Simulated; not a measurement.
# Cu2FeGeSe4, a composed functional: a self-consistent calculation at fixed positions

Program: an electronic-structure code (development build), plane waves with its own PAW datasets. The cell is a known structure type with other elements put in, at an estimated volume. It was generated, and needn't be a real material.

## Input

Lengths are in Å, energies in eV and positions fractional. Keys for the starting density, mixing and convergence are left out.

```yaml
crystal:
  lattice:
    - [0.0, 5.55401, 0.0]
    - [5.55401, 0.0, 0.0]
    - [2.777005, 2.777005, -5.481]
  atoms:
    - { symbol: Cu, position: [0.75, 0.25, 0.5] }
    - { symbol: Cu, position: [0.25, 0.75, 0.5] }
    - { symbol: Fe, position: [0.0, 0.0, 0.0] }
    - { symbol: Ge, position: [0.5, 0.5, 0.0] }
    - { symbol: Se, position: [0.1345, 0.1345, 0.249] }
    - { symbol: Se, position: [0.8655, 0.3835, 0.751] }
    - { symbol: Se, position: [0.6165, 0.6165, 0.249] }
    - { symbol: Se, position: [0.3835, 0.8655, 0.751] }
kpoints:
  mp_grid: { grid: [2, 2, 2], shift: [0, 0, 0] }
magnetization:
  spin_polarized: false
scf:
  occupations: { method: fermi_dirac, width: 0.0108 }
hamiltonian:
  pseudopotentials: { kind: paw }
  xc: { exchange: pbe, correlation: pbe, exx: { coeff: 0.438 } }
basis:
  ecutwfc: 420
```

## Result

The hybrid ran on the mesh above. Its free energy and density were then corrected to a 4×4×4 mesh, by adding the change that a PBE run showed between the two meshes.

- Free energy: -43908.3190 eV per cell, -5488.5399 eV per atom (its zero depends on the PAW datasets)
- Valence electrons: 132
- k-points at the start of the run: 4
- Spin: not polarised

Electrons near each atom are the smooth valence density's integral over a sphere (radii in Å: Cu 1.40, Fe 1.40, Ge 1.40, Se 1.40). The spheres may overlap, only waves up to 11 Å⁻¹ are summed, and the values aren't ionic charges.

| Atom | Electrons |
|---|---|
| Cu 1 | 18.70 |
| Cu 2 | 18.70 |
| Fe 3 | 15.42 |
| Ge 4 | 13.17 |
| Se 5 | 15.20 |
| Se 6 | 15.20 |
| Se 7 | 15.20 |
| Se 8 | 15.20 |

Long-wave Fourier components of the smooth valence density, as its integral over the cell times exp(-iG·r), in electrons:

| h k l | d, Å | Re | Im |
|---|---|---|---|
| 0 0 1 | 5.481 | -8.08 | 0.00 |
| 0 1 0 | 4.954 | -0.09 | 0.00 |
| 0 1 1 | 4.954 | -0.09 | 0.00 |
| 1 0 0 | 4.954 | -0.09 | 0.00 |
| 1 0 1 | 4.954 | -0.09 | 0.00 |
| 1 1 1 | 3.927 | -8.54 | 0.00 |
| 1 -1 0 | 3.927 | -8.54 | 0.00 |
| 1 1 0 | 3.192 | 51.8 | -45.1 |
| 1 1 2 | 3.192 | 51.8 | 45.1 |
| 1 -1 1 | 3.192 | 51.8 | -45.1 |
| 1 -1 -1 | 3.192 | 51.8 | 45.1 |
| 0 1 2 | 3.053 | 3.67 | 0.00 |
| 0 1 -1 | 3.053 | 3.67 | 0.00 |
| 1 0 2 | 3.053 | 3.67 | 0.00 |

A later search on this cell and these settings reached a state 291 meV per atom lower, so the state above isn't the ground state.
